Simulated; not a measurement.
# Er2Se2O2, r2SCAN: a self-consistent calculation at fixed positions

Program: an electronic-structure code (development build), plane waves with its own PAW datasets. The cell is a known structure type with other elements put in, then strained and with its atoms displaced. It was generated, and needn't be a real material.

## Input

Lengths are in Å, energies in eV and positions fractional. Keys for the starting density, mixing and convergence are left out.

```yaml
crystal:
  lattice:
    - [3.962628, 0.031105, 0.009227]
    - [0.031105, 3.913385, -0.095372]
    - [0.016122, -0.16664, 6.825851]
  atoms:
    - { symbol: Er, position: [0.303964, 0.206824, 0.197201] }
    - { symbol: Er, position: [0.695539, 0.760437, 0.803366] }
    - { symbol: Se, position: [0.206277, 0.282917, 0.694651] }
    - { symbol: Se, position: [0.774521, 0.766797, 0.340217] }
    - { symbol: O, position: [0.755191, 0.238833, 0.034687] }
    - { symbol: O, position: [0.249768, 0.726484, 0.998747] }
kpoints:
  mp_grid: { grid: [5, 5, 3], shift: [0.5, 0.5, 0.5] }
magnetization:
  spin_polarized: false
scf:
  occupations: { method: fermi_dirac }
  lower_state_search: standard
hamiltonian:
  pseudopotentials: { kind: paw }
  xc: r2scan
basis:
  ecutwfc: 500
```

## Result

- Free energy: -36293.5368 eV per cell, -6048.9228 eV per atom (its zero depends on the PAW datasets)
- Energy extrapolated to zero smearing: -36293.2156 eV per cell
- Valence electrons: 88
- k-points at the start of the run: 38
- Spin: not polarised

Electrons near each atom are the smooth valence density's integral over a sphere (radii in Å: Er 1.40, Se 1.40, O 0.95). The spheres may overlap, only waves up to 11 Å⁻¹ are summed, and the values aren't ionic charges.

| Atom | Electrons |
|---|---|
| Er 1 | 20.04 |
| Er 2 | 19.93 |
| Se 3 | 15.01 |
| Se 4 | 14.99 |
| O 5 | 5.63 |
| O 6 | 5.63 |

Long-wave Fourier components of the smooth valence density, as its integral over the cell times exp(-iG·r), in electrons:

| h k l | d, Å | Re | Im |
|---|---|---|---|
| 0 0 1 | 6.820 | 11.4 | 0.19 |
| 1 0 0 | 3.962 | -5.68 | 0.33 |
| 0 1 0 | 3.909 | 3.92 | 0.76 |
| 0 1 -1 | 3.466 | 10.9 | 4.37 |
| 1 0 1 | 3.434 | -11.6 | -1.06 |
| 1 0 -1 | 3.418 | 0.94 | -3.87 |
| 0 0 2 | 3.410 | -29.3 | 1.20 |
| 0 1 1 | 3.322 | -7.69 | -8.38 |
| 1 1 0 | 2.805 | -38.9 | -0.09 |
| 1 -1 0 | 2.761 | 34.6 | 2.89 |
| 0 1 -2 | 2.634 | 30.4 | 2.80 |
| 1 1 -1 | 2.623 | 1.03 | 0.31 |
| 1 -1 1 | 2.594 | -25.2 | 0.93 |
| 1 0 2 | 2.591 | -24.0 | 2.39 |

This state isn't known to be the ground state.
